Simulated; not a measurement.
# SmAl2Si2, r2SCAN: a self-consistent calculation at fixed positions

Program: an electronic-structure code (development build), plane waves with its own PAW datasets. The cell is a slab in vacuum. It was generated, and needn't be a real material.

## Input

Lengths are in Å, energies in eV and positions fractional. Keys for the starting density, mixing and convergence are left out.

```yaml
crystal:
  lattice:
    - [4.197472, 0.0, 0.0]
    - [-2.25204, 3.44932, 0.0]
    - [0.0, 0.0, 21.83827109]
  atoms:
    - { symbol: Sm, position: [0.042388, 0.989973, 0.49063211] }
    - { symbol: Al, position: [0.326852, 0.632008, 0.38922495] }
    - { symbol: Al, position: [0.727538, 0.370421, 0.61077505] }
    - { symbol: Si, position: [0.333783, 0.681371, 0.58076411] }
    - { symbol: Si, position: [0.673616, 0.309188, 0.41985062] }
kpoints:
  mp_grid: { grid: [5, 5, 1], shift: [0.5, 0.5, 0.0] }
magnetization:
  spin_polarized: false
scf:
  occupations: { method: fermi_dirac }
hamiltonian:
  pseudopotentials: { kind: paw }
  xc: r2scan
efield:
  axis: 3
  dipole_correction: true
basis:
  ecutwfc: 500
```

## Result

- Free energy: -10611.6394 eV per cell, -2122.3279 eV per atom (its zero depends on the PAW datasets)
- Energy extrapolated to zero smearing: -10611.5462 eV per cell
- Valence electrons: 30
- k-points at the start of the run: 13
- Spin: not polarised

Electrons near each atom are the smooth valence density's integral over a sphere (radii in Å: Sm 1.40, Al 1.40, Si 1.40). The spheres may overlap, only waves up to 11 Å⁻¹ are summed, and the values aren't ionic charges.

| Atom | Electrons |
|---|---|
| Sm 1 | 13.79 |
| Al 2 | 2.11 |
| Al 3 | 2.10 |
| Si 4 | 3.47 |
| Si 5 | 3.59 |

Long-wave Fourier components of the smooth valence density, as the integral over the cell of the density times exp(-iG·r), in electrons:

| h k l | d, Å | Re | Im |
|---|---|---|---|
| 0 0 1 | 21.838 | -27.0 | -0.91 |
| 0 0 2 | 10.919 | 19.8 | 1.75 |
| 0 0 3 | 7.279 | -12.0 | -2.47 |
| 0 0 4 | 5.460 | 6.68 | 3.04 |
| 0 0 5 | 4.368 | -4.69 | -3.43 |
| 1 -1 0 | 3.656 | 6.55 | -3.06 |
| 0 0 6 | 3.640 | 5.01 | 3.66 |
| 1 -1 1 | 3.606 | -7.63 | 2.42 |
| 1 -1 -1 | 3.606 | -6.31 | 3.74 |
| 1 0 0 | 3.515 | 7.54 | -2.55 |
| 1 0 1 | 3.470 | -7.37 | 2.10 |
| 1 0 -1 | 3.470 | -8.15 | 2.96 |
| 1 -1 2 | 3.467 | 9.21 | -1.88 |
| 1 -1 -2 | 3.467 | 6.69 | -4.33 |

This state isn't known to be the ground state. Spin polarisation was switched off, and a magnetic state may lie much lower.
